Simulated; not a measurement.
# SmSi2Ru2, r2SCAN: a self-consistent calculation at fixed positions

Program: an electronic-structure code (development build), plane waves with its own PAW datasets. The cell is strained, with displaced atoms. It was generated, and needn't be a real material.

## Input

Lengths are in Å, energies in eV and positions fractional. Keys for the starting density, mixing and convergence are left out.

```yaml
crystal:
  lattice:
    - [-0.06305, 4.158363, -0.119227]
    - [4.129407, -0.06305, -0.031358]
    - [2.069491, 2.185721, -4.88698]
  atoms:
    - { symbol: Sm, position: [0.931034, 0.013577, 0.964211] }
    - { symbol: Si, position: [0.367857, 0.36837, 0.282888] }
    - { symbol: Si, position: [0.699899, 0.608573, 0.783047] }
    - { symbol: Ru, position: [0.695186, 0.262406, 0.551548] }
    - { symbol: Ru, position: [0.275472, 0.81617, 0.490302] }
kpoints:
  mp_grid: { grid: [5, 5, 4], shift: [0.5, 0.0, 0.5] }
magnetization:
  spin_polarized: false
scf:
  occupations: { method: fermi_dirac }
  lower_state_search: standard
hamiltonian:
  pseudopotentials: { kind: paw }
  xc: r2scan
basis:
  ecutwfc: 500
```

## Result

- Free energy: -21314.4251 eV per cell, -4262.8850 eV per atom (its zero depends on the PAW datasets)
- Energy extrapolated to zero smearing: -21314.3283 eV per cell
- Valence electrons: 56
- k-points at the start of the run: 50
- Spin: not polarised

Electrons near each atom are the smooth valence density's integral over a sphere (radii in Å: Sm 1.40, Si 1.40, Ru 1.40). The spheres may overlap, only waves up to 11 Å⁻¹ are summed, and the values aren't ionic charges.

| Atom | Electrons |
|---|---|
| Sm 1 | 13.93 |
| Si 2 | 4.26 |
| Si 3 | 4.19 |
| Ru 4 | 15.50 |
| Ru 5 | 15.67 |

Long-wave Fourier components of the smooth valence density, as its integral over the cell times exp(-iG·r), in electrons:

| h k l | d, Å | Re | Im |
|---|---|---|---|
| 0 0 1 | 4.805 | -13.6 | 6.12 |
| 1 0 1 | 3.894 | 6.82 | 7.95 |
| 0 1 1 | 3.815 | 8.52 | 1.62 |
| 0 1 0 | 3.770 | 11.7 | -2.03 |
| 1 0 0 | 3.734 | 2.00 | 4.28 |
| 1 -1 0 | 2.974 | -8.69 | -2.86 |
| 1 1 1 | 2.883 | -8.73 | 9.02 |
| 1 0 2 | 2.610 | 7.44 | 4.96 |
| 1 -1 1 | 2.563 | 21.6 | 8.16 |
| 0 1 2 | 2.551 | 4.55 | 4.03 |
| 1 1 2 | 2.530 | 19.9 | -1.63 |
| 0 1 -1 | 2.511 | 1.84 | -1.24 |
| 1 -1 -1 | 2.496 | 20.0 | 9.10 |
| 1 0 -1 | 2.468 | 14.3 | 2.96 |

This state isn't known to be the ground state.
